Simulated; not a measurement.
# Ta2S4Cu2, r2SCAN with spin-orbit coupling: a self-consistent calculation at fixed positions

Program: an electronic-structure code (development build), plane waves with its own PAW datasets. The cell is a known structure type with other elements put in, at an estimated volume. It was generated, and needn't be a real material.

## Input

Lengths are in Å, energies in eV and positions fractional. Keys for the starting density, mixing and convergence are left out.

```yaml
crystal:
  lattice:
    - [1.553903, 2.691435, 0.0]
    - [-1.553903, 2.691435, 0.0]
    - [0.0, 0.0, 16.39079]
  atoms:
    - { symbol: Ta, position: [0.3333, 0.3334, 0.25] }
    - { symbol: Ta, position: [0.6666, 0.6667, 0.75] }
    - { symbol: S, position: [0.0, 0.0, 0.1606] }
    - { symbol: S, position: [0.0, 0.0, 0.6606] }
    - { symbol: S, position: [0.0, 0.0, 0.3394] }
    - { symbol: S, position: [0.0, 0.0, 0.8394] }
    - { symbol: Cu, position: [0.0, 0.0, 0.0], spin: 1, spin_axis: [0.0, 0.0, 1.0] }
    - { symbol: Cu, position: [0.0, 0.0, 0.5], spin: 1, spin_axis: [0.0, 0.0, 1.0] }
kpoints:
  mp_grid: { grid: [7, 7, 2], shift: [0.0, 0.0, 0.5] }
magnetization:
  noncollinear: true
  spin_orbit: true
scf:
  occupations: { method: fermi_dirac }
hamiltonian:
  pseudopotentials: { kind: paw_fr }
  xc: r2scan
basis:
  ecutwfc: 500
```

## Result

- Free energy: -36725.2995 eV per cell, -4590.6624 eV per atom (its zero depends on the PAW datasets)
- Energy extrapolated to zero smearing: -36725.2568 eV per cell
- Valence electrons: 88
- k-points at the start of the run: 28
- Spin: spinor wavefunctions, with every site's spin moment under 0.01 μB

Electrons near each atom are the smooth valence density's integral over a sphere (radii in Å: Ta 1.40, S 1.32, Cu 1.40). The spheres may overlap, only waves up to 11 Å⁻¹ are summed, and the values aren't ionic charges.

| Atom | Electrons |
|---|---|
| Ta 1 | 12.06 |
| Ta 2 | 12.06 |
| S 3 | 5.82 |
| S 4 | 5.82 |
| S 5 | 5.82 |
| S 6 | 5.82 |
| Cu 7 | 18.07 |
| Cu 8 | 18.07 |

Long-wave Fourier components of the smooth valence density, as its integral over the cell times exp(-iG·r), in electrons:

| h k l | d, Å | Re | Im |
|---|---|---|---|
| 0 0 2 | 8.195 | 3.66 | 0.00 |
| 0 0 4 | 4.098 | 40.5 | 0.00 |
| 0 0 6 | 2.732 | 24.7 | 0.00 |
| 0 1 0 | 2.691 | 30.5 | 0.00 |
| 1 0 0 | 2.691 | 30.5 | 0.00 |
| 1 1 0 | 2.691 | 30.5 | 0.00 |
| 0 1 1 | 2.656 | -9.86 | 0.00 |
| 0 1 -1 | 2.656 | 9.86 | 0.00 |
| 1 0 1 | 2.656 | -9.86 | 0.00 |
| 1 0 -1 | 2.656 | 9.86 | 0.00 |
| 1 1 1 | 2.656 | 9.86 | 0.00 |
| 1 1 -1 | 2.656 | -9.86 | 0.00 |
| 0 1 2 | 2.557 | 29.0 | 0.00 |
| 0 1 -2 | 2.557 | 29.0 | 0.00 |

This state isn't known to be the ground state.
